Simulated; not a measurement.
# NbPd3, PBE with spin-orbit coupling: a self-consistent calculation at fixed positions

Program: an electronic-structure code (development build), plane waves with its own PAW datasets. The cell is strained, with displaced atoms. It was generated, and needn't be a real material.

## Input

Lengths are in Å, energies in eV and positions fractional. Keys for the starting density, mixing and convergence are left out.

```yaml
crystal:
  lattice:
    - [-0.031528, 3.981917, -0.014648]
    - [3.953273, -0.031528, 0.022908]
    - [1.937603, 1.990073, -3.982733]
  atoms:
    - { symbol: Nb, position: [0.143008, 0.046309, 0.966286], spin: 1, spin_axis: [0.39904, 0.40985, -0.82023] }
    - { symbol: Pd, position: [0.771369, 0.198128, 0.520645], spin: 1, spin_axis: [0.39904, 0.40985, -0.82023] }
    - { symbol: Pd, position: [0.232682, 0.795919, 0.552141], spin: 1, spin_axis: [0.39904, 0.40985, -0.82023] }
    - { symbol: Pd, position: [0.557484, 0.579045, 0.954714], spin: 1, spin_axis: [0.39904, 0.40985, -0.82023] }
kpoints:
  mp_grid: { grid: [5, 5, 5], shift: [0.0, 0.0, 0.0] }
magnetization:
  noncollinear: true
  spin_orbit: true
scf:
  occupations: { method: fermi_dirac }
hamiltonian:
  pseudopotentials: { kind: paw_fr }
  xc: pbe
basis:
  ecutwfc: 420
```

## Result

- Free energy: -25477.4064 eV per cell, -6369.3516 eV per atom (its zero depends on the PAW datasets)
- Energy extrapolated to zero smearing: -25477.3762 eV per cell
- Valence electrons: 67
- k-points at the start of the run: 125
- Spin: spinor wavefunctions, with every site's spin moment under 0.01 μB

Electrons near each atom are the smooth valence density's integral over a sphere (radii in Å: Nb 1.40, Pd 1.40). The spheres may overlap, only waves up to 11 Å⁻¹ are summed, and the values aren't ionic charges.

| Atom | Electrons |
|---|---|
| Nb 1 | 11.50 |
| Pd 2 | 17.72 |
| Pd 3 | 17.68 |
| Pd 4 | 17.69 |

Long-wave Fourier components of the smooth valence density, as its integral over the cell times exp(-iG·r), in electrons:

| h k l | d, Å | Re | Im |
|---|---|---|---|
| 0 0 1 | 3.987 | -5.12 | 12.0 |
| 1 0 1 | 3.572 | -7.48 | -3.94 |
| 0 1 0 | 3.558 | 4.03 | 4.10 |
| 1 0 0 | 3.552 | -4.16 | -1.69 |
| 0 1 1 | 3.525 | -14.9 | 4.30 |
| 1 -1 0 | 2.828 | -4.00 | -1.48 |
| 1 1 1 | 2.783 | -7.81 | -6.41 |
| 1 -1 1 | 2.321 | 29.1 | -2.55 |
| 1 -1 -1 | 2.292 | 26.9 | -1.69 |
| 1 1 0 | 2.285 | 24.9 | -10.9 |
| 1 1 2 | 2.279 | 26.4 | -12.8 |
| 1 0 2 | 2.218 | -5.53 | -3.23 |
| 0 1 -1 | 2.217 | -5.57 | 2.97 |
| 1 0 -1 | 2.203 | -8.45 | 0.25 |

This state isn't known to be the ground state.
